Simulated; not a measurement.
# Si4O7P, PBE: a self-consistent calculation at fixed positions

Program: an electronic-structure code (development build), plane waves with its own PAW datasets. The cell is a crystal's, with a point defect. It was generated, and needn't be a real material.

## Input

Lengths are in Å, energies in eV and positions fractional. Keys for the starting density, mixing and convergence are left out.

```yaml
crystal:
  lattice:
    - [-0.011295, 4.575073, 0.008424]
    - [5.686643, -2.301619, -0.01692]
    - [1.286465, -0.01224, -4.926808]
  atoms:
    - { symbol: Si, position: [0.531489, 0.494588, 0.957963] }
    - { symbol: Si, position: [0.035539, 0.513043, 0.492738] }
    - { symbol: Si, position: [0.291376, 0.962266, 0.739413] }
    - { symbol: Si, position: [0.789663, 0.056812, 0.217923] }
    - { symbol: O, position: [0.234556, 0.377145, 0.317806] }
    - { symbol: O, position: [0.853494, 0.60912, 0.149855] }
    - { symbol: O, position: [0.753342, 0.612439, 0.688481] }
    - { symbol: O, position: [0.13344, 0.403101, 0.824903] }
    - { symbol: O, position: [0.534786, 0.201359, 0.008577] }
    - { symbol: O, position: [0.271286, 0.74295, 0.474986] }
    - { symbol: O, position: [0.464025, 0.825893, 0.983501] }
    - { symbol: P, position: [0.662338, 0.18979, 0.533782] }
kpoints:
  mp_grid: { grid: [4, 4, 4], shift: [0.5, 0.0, 0.0] }
magnetization:
  spin_polarized: false
scf:
  occupations: { method: fermi_dirac }
  lower_state_search: "off"
hamiltonian:
  pseudopotentials: { kind: paw }
  xc: pbe
basis:
  ecutwfc: 420
```

## Result

- Free energy: -7262.6096 eV per cell, -605.2175 eV per atom (its zero depends on the PAW datasets)
- Energy extrapolated to zero smearing: -7262.5376 eV per cell
- Valence electrons: 63
- k-points at the start of the run: 32
- Spin: not polarised

Electrons near each atom are the smooth valence density's integral over a sphere (radii in Å: Si 1.40, O 0.95, P 1.39). The spheres may overlap, only waves up to 11 Å⁻¹ are summed, and the values aren't ionic charges.

| Atom | Electrons |
|---|---|
| Si 1 | 6.00 |
| Si 2 | 7.18 |
| Si 3 | 4.37 |
| Si 4 | 3.29 |
| O 5 | 5.64 |
| O 6 | 5.65 |
| O 7 | 5.85 |
| O 8 | 5.72 |
| O 9 | 5.76 |
| O 10 | 5.99 |
| O 11 | 5.68 |
| P 12 | 5.23 |

Long-wave Fourier components of the smooth valence density, as its integral over the cell times exp(-iG·r), in electrons:

| h k l | d, Å | Re | Im |
|---|---|---|---|
| 0 1 0 | 5.494 | -12.1 | 1.77 |
| 0 0 1 | 4.924 | 3.55 | 1.22 |
| 0 1 1 | 4.243 | 0.60 | -3.20 |
| 1 -1 0 | 4.229 | -9.18 | -0.09 |
| 1 0 0 | 4.218 | -5.14 | -2.46 |
| 1 -1 -1 | 3.382 | 0.56 | -1.45 |
| 1 0 1 | 3.364 | -8.05 | 3.18 |
| 0 1 -1 | 3.275 | 3.15 | -1.97 |
| 1 0 -1 | 3.063 | -4.66 | 5.38 |
| 1 -1 1 | 3.058 | 0.89 | -2.42 |
| 1 -2 0 | 2.865 | -9.23 | 3.33 |
| 1 1 0 | 2.854 | -10.6 | 0.36 |
| 0 2 0 | 2.747 | -5.53 | -0.87 |
| 1 -2 -1 | 2.726 | -2.80 | -1.31 |

This state isn't known to be the ground state.
